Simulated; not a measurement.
# Cs2O2Ni, PBE +U: a self-consistent calculation at fixed positions

Program: an electronic-structure code (development build), plane waves with its own PAW datasets. The cell is a known structure type with other elements put in, then strained and with its atoms displaced. It was generated, and needn't be a real material.

## Input

Lengths are in Å, energies in eV and positions fractional. Keys for the starting density, mixing and convergence are left out.

```yaml
crystal:
  lattice:
    - [-0.063824, 4.261962, 0.02173]
    - [4.340297, -0.063824, -0.001544]
    - [2.140672, 2.064783, -6.784938]
  atoms:
    - { symbol: Cs, position: [0.345947, 0.329356, 0.308831] }
    - { symbol: Cs, position: [0.65332, 0.654132, 0.692832] }
    - { symbol: O, position: [0.14166, 0.138881, 0.73845] }
    - { symbol: O, position: [0.876987, 0.874201, 0.252646] }
    - { symbol: Ni, position: [0.98601, 0.00295, 0.991469], spin: 2.0 }
kpoints:
  mp_grid: { grid: [5, 4, 3], shift: [0.0, 0.0, 0.5] }
magnetization:
  spin_polarized: true
scf:
  occupations: { method: fermi_dirac }
hamiltonian:
  pseudopotentials: { kind: paw }
  xc: pbe
  hubbard:
    sites: [{ species: Ni, l: d, u_eff: 3.19 }]
    projectors: all-electron-ortho-atomic
basis:
  ecutwfc: 420
```

## Result

- Free energy: -18315.3893 eV per cell, -3663.0779 eV per atom (its zero depends on the PAW datasets)
- Energy extrapolated to zero smearing: -18315.3892 eV per cell
- Valence electrons: 48
- k-points at the start of the run: 31
- Spin: collinear
- Total spin moment of the cell: about 2.0 μB

Electrons near each atom are the smooth valence density's integral over a sphere (radii in Å: Cs 1.40, O 0.95, Ni 1.38). The spheres may overlap, only waves up to 11 Å⁻¹ are summed, and the values aren't ionic charges. The spin moments are the program's own, from other spheres that don't overlap.

| Atom | Electrons | Spin moment, μB |
|---|---|---|
| Cs 1 | 6.72 | 0.00 |
| Cs 2 | 6.72 | 0.00 |
| O 3 | 5.61 | 0.27 |
| O 4 | 5.57 | 0.28 |
| Ni 5 | 18.24 | 1.27 |

Eigenvalues of the Hubbard occupation matrices (spin up; spin down):

- Ni 5 3d: 0.88 1.00 1.00 1.00 1.00; 0.35 0.36 0.85 0.99 0.99

Long-wave Fourier components of the smooth valence density, as its integral over the cell times exp(-iG·r), in electrons:

| h k l | d, Å | Re | Im |
|---|---|---|---|
| 0 0 1 | 6.795 | 11.3 | 0.90 |
| 0 1 1 | 4.134 | 16.8 | 0.16 |
| 0 1 0 | 4.133 | 17.3 | -0.84 |
| 1 0 0 | 4.077 | 16.7 | 0.91 |
| 1 0 1 | 4.054 | 17.0 | 1.92 |
| 0 0 2 | 3.397 | -1.26 | 1.04 |
| 0 1 2 | 3.134 | 13.1 | 1.37 |
| 0 1 -1 | 3.133 | 13.0 | -0.14 |
| 1 0 -1 | 3.119 | 12.9 | 1.14 |
| 1 0 2 | 3.088 | 12.8 | 2.62 |
| 1 -1 0 | 3.086 | 29.1 | 0.97 |
| 1 1 1 | 2.996 | 28.3 | 1.28 |
| 1 -1 -1 | 2.818 | 11.0 | 0.77 |
| 1 -1 1 | 2.802 | 10.3 | 2.19 |

This state isn't known to be the ground state.
